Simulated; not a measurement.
# Zr2Mo4, r2SCAN: a self-consistent calculation at fixed positions

Program: an electronic-structure code (development build), plane waves with its own PAW datasets. The cell is strained, with displaced atoms. It was generated, and needn't be a real material.

## Input

Lengths are in Å, energies in eV and positions fractional. Keys for the starting density, mixing and convergence are left out.

```yaml
crystal:
  lattice:
    - [-0.006528, 3.932945, 3.970308]
    - [3.751673, 0.095945, 3.867835]
    - [3.779877, 3.858677, 0.06774]
  atoms:
    - { symbol: Zr, position: [0.033295, 0.997128, 0.95077] }
    - { symbol: Zr, position: [0.281869, 0.184508, 0.262344] }
    - { symbol: Mo, position: [0.612333, 0.622433, 0.598554] }
    - { symbol: Mo, position: [0.124829, 0.648133, 0.615362] }
    - { symbol: Mo, position: [0.639294, 0.644414, 0.108829] }
    - { symbol: Mo, position: [0.655628, 0.101518, 0.602677] }
kpoints:
  mp_grid: { grid: [4, 4, 4], shift: [0.5, 0.5, 0.0] }
magnetization:
  spin_polarized: false
scf:
  occupations: { method: fermi_dirac }
  lower_state_search: "off"
hamiltonian:
  pseudopotentials: { kind: paw }
  xc: r2scan
basis:
  ecutwfc: 500
```

## Result

- Free energy: -28259.9495 eV per cell, -4709.9916 eV per atom (its zero depends on the PAW datasets)
- Energy extrapolated to zero smearing: -28259.8828 eV per cell
- Valence electrons: 80
- k-points at the start of the run: 32
- Spin: not polarised

Electrons near each atom are the smooth valence density's integral over a sphere (radii in Å: Zr 1.40, Mo 1.40). The spheres may overlap, only waves up to 11 Å⁻¹ are summed, and the values aren't ionic charges.

| Atom | Electrons |
|---|---|
| Zr 1 | 9.93 |
| Zr 2 | 10.02 |
| Mo 3 | 12.86 |
| Mo 4 | 12.87 |
| Mo 5 | 12.87 |
| Mo 6 | 12.87 |

Long-wave Fourier components of the smooth valence density, as the integral over the cell of the density times exp(-iG·r), in electrons:

| h k l | d, Å | Re | Im |
|---|---|---|---|
| 1 0 0 | 4.494 | -6.64 | 6.17 |
| 1 1 1 | 4.484 | -10.5 | -2.97 |
| 0 0 1 | 4.383 | -9.25 | 6.85 |
| 0 1 0 | 4.340 | -0.03 | 10.1 |
| 1 1 0 | 3.882 | 0.74 | -2.90 |
| 1 0 1 | 3.845 | 1.38 | 3.13 |
| 0 1 1 | 3.769 | -1.59 | -0.26 |
| 2 1 1 | 2.794 | 11.0 | -4.81 |
| 1 0 -1 | 2.717 | 9.35 | -4.34 |
| 1 1 2 | 2.700 | 10.2 | 1.00 |
| 1 2 1 | 2.692 | 9.48 | -3.35 |
| 1 -1 0 | 2.683 | 9.50 | -2.13 |
| 0 1 -1 | 2.674 | 9.22 | -0.08 |
| 2 1 0 | 2.366 | 11.9 | 10.4 |

This state isn't known to be the ground state.
